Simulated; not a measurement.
# CoS3RhMo2, r2SCAN: a self-consistent calculation at fixed positions

Program: an electronic-structure code (development build), plane waves with its own PAW datasets. The cell is a crystal's, with a point defect. It was generated, and needn't be a real material.

## Input

Lengths are in Å, energies in eV and positions fractional. Keys for the starting density, mixing and convergence are left out.

```yaml
crystal:
  lattice:
    - [0.035284, 3.235717, -0.009959]
    - [3.813471, -1.593766, 5.278581]
    - [2.827017, 0.046383, -5.181218]
  atoms:
    - { symbol: Co, position: [0.066174, 0.025719, 0.033278] }
    - { symbol: S, position: [0.370193, 0.68442, 0.994397] }
    - { symbol: S, position: [0.600998, 0.259216, 0.942353] }
    - { symbol: S, position: [0.101303, 0.203462, 0.416758] }
    - { symbol: Rh, position: [0.884794, 0.802203, 0.586471] }
    - { symbol: Mo, position: [0.248887, 0.47669, 0.240455] }
    - { symbol: Mo, position: [0.781702, 0.483326, 0.669833] }
kpoints:
  mp_grid: { grid: [6, 3, 4], shift: [0.0, 0.5, 0.5] }
magnetization:
  spin_polarized: false
scf:
  occupations: { method: fermi_dirac, width: 0.0336 }
  lower_state_search: "off"
hamiltonian:
  pseudopotentials: { kind: paw }
  xc: r2scan
basis:
  ecutwfc: 500
```

## Result

- Free energy: -24199.5355 eV per cell, -3457.0765 eV per atom (its zero depends on the PAW datasets)
- Energy extrapolated to zero smearing: -24199.5247 eV per cell
- Valence electrons: 80
- k-points at the start of the run: 36
- Spin: not polarised

Electrons near each atom are the smooth valence density's integral over a sphere (radii in Å: Co 1.39, S 1.32, Rh 1.40, Mo 1.40). The spheres may overlap, only waves up to 11 Å⁻¹ are summed, and the values aren't ionic charges.

| Atom | Electrons |
|---|---|
| Co 1 | 17.00 |
| S 2 | 5.60 |
| S 3 | 5.67 |
| S 4 | 5.79 |
| Rh 5 | 16.31 |
| Mo 6 | 12.90 |
| Mo 7 | 12.94 |

Long-wave Fourier components of the smooth valence density, as its integral over the cell times exp(-iG·r), in electrons:

| h k l | d, Å | Re | Im |
|---|---|---|---|
| 0 1 0 | 5.888 | -3.99 | 3.71 |
| 0 0 1 | 5.332 | 2.59 | 2.37 |
| 0 1 -1 | 5.220 | 21.2 | -9.76 |
| 0 1 1 | 3.309 | 3.96 | -9.03 |
| 0 2 -1 | 3.229 | 18.2 | -3.07 |
| 1 0 0 | 3.132 | 19.8 | -0.07 |
| 1 -1 0 | 3.107 | 20.3 | -6.59 |
| 0 1 -2 | 2.950 | 12.6 | 3.78 |
| 0 2 0 | 2.944 | 11.6 | 3.11 |
| 1 -1 1 | 2.855 | 18.0 | 2.05 |
| 1 0 -1 | 2.818 | 17.7 | -14.8 |
| 0 0 2 | 2.666 | 9.68 | -16.5 |
| 0 2 -2 | 2.610 | -12.4 | 1.56 |
| 1 0 1 | 2.597 | -17.6 | -11.7 |

This state isn't known to be the ground state.
